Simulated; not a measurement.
# Nb5B3Co2, r2SCAN: a self-consistent calculation at fixed positions

Program: an electronic-structure code (development build), plane waves with its own PAW datasets. The system is an isolated atom, molecule or cluster in a periodic box.

## Input

Lengths are in Å, energies in eV and positions fractional. Keys for the starting density, mixing and convergence are left out.

```yaml
crystal:
  lattice:
    - [13.870768, 0.0, 0.0]
    - [0.0, 14.681889, 0.0]
    - [0.0, 0.0, 14.337554]
  atoms:
    - { symbol: Nb, position: [0.595715586, 0.364278769, 0.465306661] }
    - { symbol: Nb, position: [0.612792902, 0.589893727, 0.40144673] }
    - { symbol: B, position: [0.51858149, 0.469902128, 0.373027393] }
    - { symbol: Nb, position: [0.477276725, 0.410294229, 0.626972607] }
    - { symbol: Nb, position: [0.385580717, 0.37844211, 0.443008503] }
    - { symbol: Nb, position: [0.491350312, 0.635721231, 0.56115226] }
    - { symbol: B, position: [0.523537963, 0.504364923, 0.49761369] }
    - { symbol: B, position: [0.39239394, 0.512175045, 0.537622749] }
    - { symbol: Co, position: [0.427343214, 0.572458447, 0.415049882] }
    - { symbol: Co, position: [0.614419283, 0.51536319, 0.554923337] }
kpoints:
  mp_grid: { grid: [1, 1, 1], shift: [0.0, 0.0, 0.0] }
magnetization:
  spin_polarized: false
scf:
  occupations: { method: fermi_dirac, width: 0.0128 }
  lower_state_search: "off"
hamiltonian:
  pseudopotentials: { kind: paw }
  xc: r2scan
total_charge: 1
basis:
  ecutwfc: 500
```

## Result

- Free energy: -33523.5431 eV per cell, -3352.3543 eV per atom (its zero depends on the PAW datasets)
- Energy extrapolated to zero smearing: -33523.5317 eV per cell
- Valence electrons: 107
- k-points at the start of the run: 1
- Spin: not polarised

Electrons near each atom are the smooth valence density's integral over a sphere (radii in Å: Nb 1.40, B 1.15, Co 1.39). The spheres may overlap, only waves up to 11 Å⁻¹ are summed, and the values aren't ionic charges.

| Atom | Electrons |
|---|---|
| Nb 1 | 11.26 |
| Nb 2 | 11.37 |
| B 3 | 2.86 |
| Nb 4 | 11.21 |
| Nb 5 | 11.10 |
| Nb 6 | 11.40 |
| B 7 | 4.61 |
| B 8 | 2.85 |
| Co 9 | 16.94 |
| Co 10 | 17.49 |

Long-wave Fourier components of the smooth valence density, as its integral over the cell times exp(-iG·r), in electrons:

| h k l | d, Å | Re | Im |
|---|---|---|---|
| 0 1 0 | 14.682 | -87.1 | 0.19 |
| 0 0 1 | 14.338 | -92.0 | -4.98 |
| 1 0 0 | 13.871 | -89.3 | 7.06 |
| 0 1 1 | 10.258 | 77.6 | 3.54 |
| 0 1 -1 | 10.258 | 72.0 | -3.93 |
| 1 1 0 | 10.083 | 70.0 | -7.94 |
| 1 -1 0 | 10.083 | 74.9 | -5.64 |
| 1 0 1 | 9.969 | 74.4 | -3.91 |
| 1 0 -1 | 9.969 | 78.6 | -9.40 |
| 1 1 1 | 8.248 | -60.3 | 5.96 |
| 1 1 -1 | 8.248 | -59.9 | 9.35 |
| 1 -1 1 | 8.248 | -58.5 | 2.36 |
| 1 -1 -1 | 8.248 | -68.5 | 7.83 |
| 0 2 0 | 7.341 | 41.7 | -4.03 |

This state isn't known to be the ground state.
